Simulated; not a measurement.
# Co2In6, PBE: a self-consistent calculation at fixed positions

Program: an electronic-structure code (development build), plane waves with its own PAW datasets. The cell is a known structure type with other elements put in, then strained and with its atoms displaced. It was generated, and needn't be a real material.

## Input

Lengths are in Å, energies in eV and positions fractional. Keys for the starting density, mixing and convergence are left out.

```yaml
crystal:
  lattice:
    - [3.424726, -0.100999, -0.027515]
    - [1.856499, -4.862131, -0.03436]
    - [0.072463, -0.03802, -9.34722]
  atoms:
    - { symbol: Co, position: [0.16279, 0.534197, 0.640098] }
    - { symbol: Co, position: [0.804726, 0.446056, 0.125253] }
    - { symbol: In, position: [0.635259, 0.745478, 0.427954] }
    - { symbol: In, position: [0.34801, 0.207973, 0.927385] }
    - { symbol: In, position: [0.910063, 0.034779, 0.632534] }
    - { symbol: In, position: [0.0212, 0.944844, 0.159778] }
    - { symbol: In, position: [0.634766, 0.72195, 0.84291] }
    - { symbol: In, position: [0.319964, 0.322627, 0.343416] }
kpoints:
  mp_grid: { grid: [6, 4, 2], shift: [0.5, 0.5, 0.5] }
magnetization:
  spin_polarized: false
scf:
  occupations: { method: fermi_dirac }
  lower_state_search: "off"
hamiltonian:
  pseudopotentials: { kind: paw }
  xc: pbe
basis:
  ecutwfc: 420
```

## Result

- Free energy: -43836.4225 eV per cell, -5479.5528 eV per atom (its zero depends on the PAW datasets)
- Energy extrapolated to zero smearing: -43836.3454 eV per cell
- Valence electrons: 112
- k-points at the start of the run: 24
- Spin: not polarised

Electrons near each atom are the smooth valence density's integral over a sphere (radii in Å: Co 1.39, In 1.40). The spheres may overlap, only waves up to 11 Å⁻¹ are summed, and the values aren't ionic charges.

| Atom | Electrons |
|---|---|
| Co 1 | 16.61 |
| Co 2 | 16.58 |
| In 3 | 11.68 |
| In 4 | 11.67 |
| In 5 | 11.59 |
| In 6 | 11.57 |
| In 7 | 11.69 |
| In 8 | 11.64 |

Long-wave Fourier components of the smooth valence density, as its integral over the cell times exp(-iG·r), in electrons:

| h k l | d, Å | Re | Im |
|---|---|---|---|
| 0 0 1 | 9.346 | -0.55 | -0.16 |
| 0 1 0 | 4.805 | -13.2 | 0.69 |
| 0 0 2 | 4.673 | -3.54 | -14.3 |
| 0 1 1 | 4.287 | -6.55 | -7.84 |
| 0 1 -1 | 4.260 | 10.2 | -10.7 |
| 0 1 2 | 3.363 | -0.12 | 5.48 |
| 0 1 -2 | 3.337 | 3.32 | -8.80 |
| 1 1 0 | 3.284 | -12.6 | 0.99 |
| 1 0 0 | 3.163 | 7.31 | 2.59 |
| 0 0 3 | 3.115 | 0.56 | 0.73 |
| 1 1 1 | 3.115 | -12.1 | -22.3 |
| 1 1 -1 | 3.082 | 12.8 | -12.3 |
| 1 0 1 | 3.007 | 5.79 | 7.46 |
| 1 0 -1 | 2.986 | -9.52 | 9.01 |

This state isn't known to be the ground state.
